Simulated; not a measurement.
# AgCrS2Se, HSE06: a self-consistent calculation at fixed positions

Program: an electronic-structure code (development build), plane waves with its own PAW datasets. The cell is a crystal's, with a point defect. It was generated, and needn't be a real material.

## Input

Lengths are in Å, energies in eV and positions fractional. Keys for the starting density, mixing and convergence are left out.

```yaml
crystal:
  lattice:
    - [1.957653, 3.254705, -0.003277]
    - [-2.073647, 3.321675, 0.069474]
    - [-2.176896, 1.204097, 7.855814]
  atoms:
    - { symbol: Ag, position: [0.096309, 0.748783, 0.442325], spin: 0.0 }
    - { symbol: Cr, position: [0.950476, 0.088369, 0.971851], spin: 3.0 }
    - { symbol: S, position: [0.268464, 0.482523, 0.842752], spin: 0.0 }
    - { symbol: S, position: [0.733285, 0.48197, 0.194843], spin: 0.0 }
    - { symbol: Se, position: [0.73687, 0.98221, 0.720027], spin: 0.0 }
kpoints:
  mp_grid: { grid: [3, 3, 1], shift: [0, 0, 0] }
magnetization:
  spin_polarized: true
scf:
  occupations: { method: fermi_dirac }
hamiltonian:
  pseudopotentials: { kind: paw }
  xc: hse06
basis:
  ecutwfc: 420
```

## Result

The hybrid ran on the mesh above. Its free energy and density were then corrected to a 5×5×3 mesh, by adding the change that a PBE run showed between the two meshes.

- Free energy: -18244.8329 eV per cell, -3648.9666 eV per atom (its zero depends on the PAW datasets)
- Valence electrons: 61
- k-points at the start of the run: 5
- Spin: collinear
- Total spin moment of the cell: about 3.3 μB

Electrons near each atom are the smooth valence density's integral over a sphere (radii in Å: Ag 1.40, Cr 1.40, S 1.32, Se 1.40). The spheres may overlap, only waves up to 11 Å⁻¹ are summed, and the values aren't ionic charges. The spin moments are the program's own, from other spheres that don't overlap.

| Atom | Electrons | Spin moment, μB |
|---|---|---|
| Ag 1 | 17.81 | -0.01 |
| Cr 2 | 13.13 | 3.22 |
| S 3 | 5.77 | -0.17 |
| S 4 | 5.15 | -0.23 |
| Se 5 | 15.41 | -0.08 |

Long-wave Fourier components of the smooth valence density, as its integral over the cell times exp(-iG·r), in electrons:

| h k l | d, Å | Re | Im |
|---|---|---|---|
| 0 0 1 | 7.803 | -1.84 | 9.97 |
| 0 0 2 | 3.902 | 5.09 | 9.85 |
| 0 1 1 | 3.470 | 8.00 | -5.31 |
| 1 0 0 | 3.339 | 19.0 | 6.93 |
| 0 1 0 | 3.305 | 13.7 | 8.78 |
| 1 0 -1 | 3.268 | 7.96 | 10.5 |
| 1 1 0 | 3.246 | 15.5 | 19.7 |
| 1 1 1 | 3.179 | -8.57 | -17.6 |
| 0 1 2 | 3.051 | -5.84 | 2.16 |
| 1 0 1 | 2.904 | -10.2 | 3.92 |
| 1 1 -1 | 2.843 | 12.8 | -9.72 |
| 1 0 -2 | 2.769 | 5.59 | -22.5 |
| 0 1 -1 | 2.743 | -0.36 | -27.7 |
| 1 1 2 | 2.714 | 9.02 | 4.55 |

This state isn't known to be the ground state. A hybrid can settle in a wrong state on a partly filled d or f shell, so these values are doubtful.
